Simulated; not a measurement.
# Sm3Br3Pt3, r2SCAN: a self-consistent calculation at fixed positions

Program: an electronic-structure code (development build), plane waves with its own PAW datasets. The cell is a known structure type with other elements put in, at an estimated volume. It was generated, and needn't be a real material.

## Input

Lengths are in Å, energies in eV and positions fractional. Keys for the starting density, mixing and convergence are left out.

```yaml
crystal:
  lattice:
    - [8.11076813, 0.0, 0.0]
    - [-4.05538407, 7.02413557, 0.0]
    - [0.0, 0.0, 4.44877252]
  atoms:
    - { symbol: Sm, position: [0.5862, 0.0, 0.0] }
    - { symbol: Sm, position: [0.4138, 0.4138, 0.0] }
    - { symbol: Sm, position: [0.0, 0.5862, 0.0] }
    - { symbol: Br, position: [0.2391, 0.0, 0.5] }
    - { symbol: Br, position: [0.7609, 0.7609, 0.5] }
    - { symbol: Br, position: [0.0, 0.2391, 0.5] }
    - { symbol: Pt, position: [0.0, 0.0, 0.0] }
    - { symbol: Pt, position: [0.6667, 0.3333, 0.5] }
    - { symbol: Pt, position: [0.3333, 0.6667, 0.5] }
kpoints:
  mp_grid: { grid: [3, 3, 4], shift: [0.0, 0.0, 0.0] }
magnetization:
  spin_polarized: true
scf:
  occupations: { method: fermi_dirac, width: 0.0289 }
hamiltonian:
  pseudopotentials: { kind: paw }
  xc: r2scan
basis:
  ecutwfc: 500
```

## Result

- Free energy: -70769.6727 eV per cell, -7863.2970 eV per atom (its zero depends on the PAW datasets)
- Energy extrapolated to zero smearing: -70769.6447 eV per cell
- Valence electrons: 123
- k-points at the start of the run: 19 (the crystal's symmetry wasn't imposed)
- Spin: collinear
- Total spin moment of the cell: about 5.5 μB

Electrons near each atom are the smooth valence density's integral over a sphere (radii in Å: Sm 1.40, Br 1.40, Pt 1.40). The spheres may overlap, only waves up to 11 Å⁻¹ are summed, and the values aren't ionic charges. The spin moments are the program's own, from other spheres that don't overlap.

| Atom | Electrons | Spin moment, μB |
|---|---|---|
| Sm 1 | 13.57 | 5.67 |
| Sm 2 | 13.57 | -5.68 |
| Sm 3 | 13.57 | 5.67 |
| Br 4 | 6.05 | -0.01 |
| Br 5 | 6.05 | -0.02 |
| Br 6 | 6.05 | -0.01 |
| Pt 7 | 16.77 | -0.03 |
| Pt 8 | 16.89 | -0.06 |
| Pt 9 | 16.89 | -0.06 |

Long-wave Fourier components of the smooth valence density, as its integral over the cell times exp(-iG·r), in electrons:

| h k l | d, Å | Re | Im |
|---|---|---|---|
| 0 1 0 | 7.024 | -3.17 | 0.00 |
| 1 -1 0 | 7.024 | -3.19 | 0.00 |
| 1 0 0 | 7.024 | -3.17 | 0.00 |
| 0 0 1 | 4.449 | 5.96 | 0.00 |
| 1 -2 0 | 4.055 | 23.7 | 13.0 |
| 1 1 0 | 4.055 | 23.7 | 13.0 |
| 2 -1 0 | 4.055 | 23.7 | -13.0 |
| 0 1 1 | 3.758 | 14.2 | 0.00 |
| 0 1 -1 | 3.758 | 14.2 | 0.00 |
| 1 -1 1 | 3.758 | 14.2 | 0.00 |
| 1 -1 -1 | 3.758 | 14.2 | 0.00 |
| 1 0 1 | 3.758 | 14.2 | 0.00 |
| 1 0 -1 | 3.758 | 14.2 | 0.00 |
| 0 2 0 | 3.512 | 15.6 | 0.00 |

This state isn't known to be the ground state. An open f shell has many self-consistent states, and a run often ends in a higher one.
